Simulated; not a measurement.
# P4Y4, r2SCAN: a self-consistent calculation at fixed positions

Program: an electronic-structure code (development build), plane waves with its own PAW datasets. The cell is strained, with displaced atoms. It was generated, and needn't be a real material.

## Input

Lengths are in Å, energies in eV and positions fractional. Keys for the starting density, mixing and convergence are left out.

```yaml
crystal:
  lattice:
    - [-2.812577, -0.011762, 2.845201]
    - [2.794556, -5.687179, 2.850705]
    - [2.8252, 5.694299, 2.8343]
  atoms:
    - { symbol: P, position: [0.018003, 0.046767, 0.009761] }
    - { symbol: P, position: [0.043064, 0.47998, 0.49154] }
    - { symbol: P, position: [0.498796, 0.949258, 0.478061] }
    - { symbol: P, position: [0.492517, 0.473006, 0.017016] }
    - { symbol: "Y", position: [0.974931, 0.19397, 0.769316] }
    - { symbol: "Y", position: [0.033135, 0.788194, 0.259591] }
    - { symbol: "Y", position: [0.555322, 0.257053, 0.268397] }
    - { symbol: "Y", position: [0.547817, 0.707264, 0.729077] }
kpoints:
  mp_grid: { grid: [5, 3, 3], shift: [0.0, 0.5, 0.0] }
magnetization:
  spin_polarized: false
scf:
  occupations: { method: fermi_dirac }
  lower_state_search: "off"
hamiltonian:
  pseudopotentials: { kind: paw }
  xc: r2scan
basis:
  ecutwfc: 500
```

## Result

- Free energy: -18487.4162 eV per cell, -2310.9270 eV per atom (its zero depends on the PAW datasets)
- Energy extrapolated to zero smearing: -18487.4074 eV per cell
- Valence electrons: 64
- k-points at the start of the run: 23
- Spin: not polarised

Electrons near each atom are the smooth valence density's integral over a sphere (radii in Å: P 1.39, Y 1.40). The spheres may overlap, only waves up to 11 Å⁻¹ are summed, and the values aren't ionic charges.

| Atom | Electrons |
|---|---|
| P 1 | 4.92 |
| P 2 | 4.71 |
| P 3 | 4.83 |
| P 4 | 4.57 |
| Y 5 | 9.08 |
| Y 6 | 8.97 |
| Y 7 | 8.98 |
| Y 8 | 8.80 |

Long-wave Fourier components of the smooth valence density, as its integral over the cell times exp(-iG·r), in electrons:

| h k l | d, Å | Re | Im |
|---|---|---|---|
| 0 0 1 | 6.547 | -1.64 | -1.60 |
| 0 1 0 | 6.536 | 2.12 | -1.22 |
| 0 1 -1 | 5.691 | 1.01 | -3.06 |
| 1 0 0 | 4.000 | 0.42 | 2.77 |
| 0 1 1 | 3.997 | 0.29 | -4.15 |
| 1 1 0 | 3.432 | 7.64 | -1.19 |
| 0 1 -2 | 3.430 | -5.04 | -2.40 |
| 0 2 -1 | 3.425 | -9.38 | -3.86 |
| 1 0 1 | 3.423 | -0.07 | 0.40 |
| 1 0 -1 | 3.404 | 3.83 | -0.34 |
| 1 -1 0 | 3.393 | 2.99 | 1.04 |
| 1 1 -1 | 3.282 | -12.5 | 1.22 |
| 0 0 2 | 3.273 | -13.6 | 2.04 |
| 0 2 0 | 3.268 | -12.2 | -2.11 |

This state isn't known to be the ground state.
